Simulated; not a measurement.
# NiMo2Si2, PBE: a self-consistent calculation at fixed positions

Program: an electronic-structure code (development build), plane waves with its own PAW datasets. The cell is a known structure type with other elements put in, then strained and with its atoms displaced. It was generated, and needn't be a real material.

## Input

Lengths are in Å, energies in eV and positions fractional. Keys for the starting density, mixing and convergence are left out.

```yaml
crystal:
  lattice:
    - [0.040526, -0.034489, 3.557254]
    - [3.951641, -2.538681, 1.848351]
    - [3.92799, 2.564903, -1.75825]
  atoms:
    - { symbol: Ni, position: [0.972838, 0.006371, 0.008844] }
    - { symbol: Mo, position: [0.495736, 0.684129, 0.699407] }
    - { symbol: Mo, position: [0.501501, 0.307288, 0.320812] }
    - { symbol: Si, position: [0.806933, 0.706377, 0.305203] }
    - { symbol: Si, position: [0.216894, 0.297097, 0.70164] }
kpoints:
  mp_grid: { grid: [6, 4, 4], shift: [0.0, 0.5, 0.0] }
magnetization:
  spin_polarized: false
scf:
  occupations: { method: fermi_dirac, width: 0.1113 }
  lower_state_search: "off"
hamiltonian:
  pseudopotentials: { kind: paw }
  xc: pbe
basis:
  ecutwfc: 420
```

## Result

- Free energy: -17023.9593 eV per cell, -3404.7919 eV per atom (its zero depends on the PAW datasets)
- Energy extrapolated to zero smearing: -17023.8810 eV per cell
- Valence electrons: 54
- k-points at the start of the run: 48
- Spin: not polarised

Electrons near each atom are the smooth valence density's integral over a sphere (radii in Å: Ni 1.38, Mo 1.40, Si 1.40). The spheres may overlap, only waves up to 11 Å⁻¹ are summed, and the values aren't ionic charges.

| Atom | Electrons |
|---|---|
| Ni 1 | 18.01 |
| Mo 2 | 12.64 |
| Mo 3 | 12.65 |
| Si 4 | 4.26 |
| Si 5 | 4.33 |

Long-wave Fourier components of the smooth valence density, as its integral over the cell times exp(-iG·r), in electrons:

| h k l | d, Å | Re | Im |
|---|---|---|---|
| 0 0 1 | 4.276 | 6.45 | -0.34 |
| 0 1 0 | 4.249 | 6.53 | -0.82 |
| 0 1 1 | 3.939 | 5.03 | -1.07 |
| 1 1 0 | 3.269 | 17.9 | 2.38 |
| 1 0 -1 | 3.214 | 17.0 | 3.78 |
| 1 1 -1 | 2.938 | -0.96 | 0.97 |
| 1 0 0 | 2.885 | -0.93 | 2.11 |
| 0 1 -1 | 2.534 | 24.0 | 1.33 |
| 1 2 0 | 2.372 | 20.1 | 1.56 |
| 1 1 1 | 2.353 | 20.0 | 0.65 |
| 1 0 -2 | 2.338 | 19.7 | 4.38 |
| 0 1 2 | 2.338 | 21.5 | -2.77 |
| 0 2 1 | 2.325 | 21.6 | -1.68 |
| 1 -1 -1 | 2.303 | 19.4 | 3.43 |

This state isn't known to be the ground state.
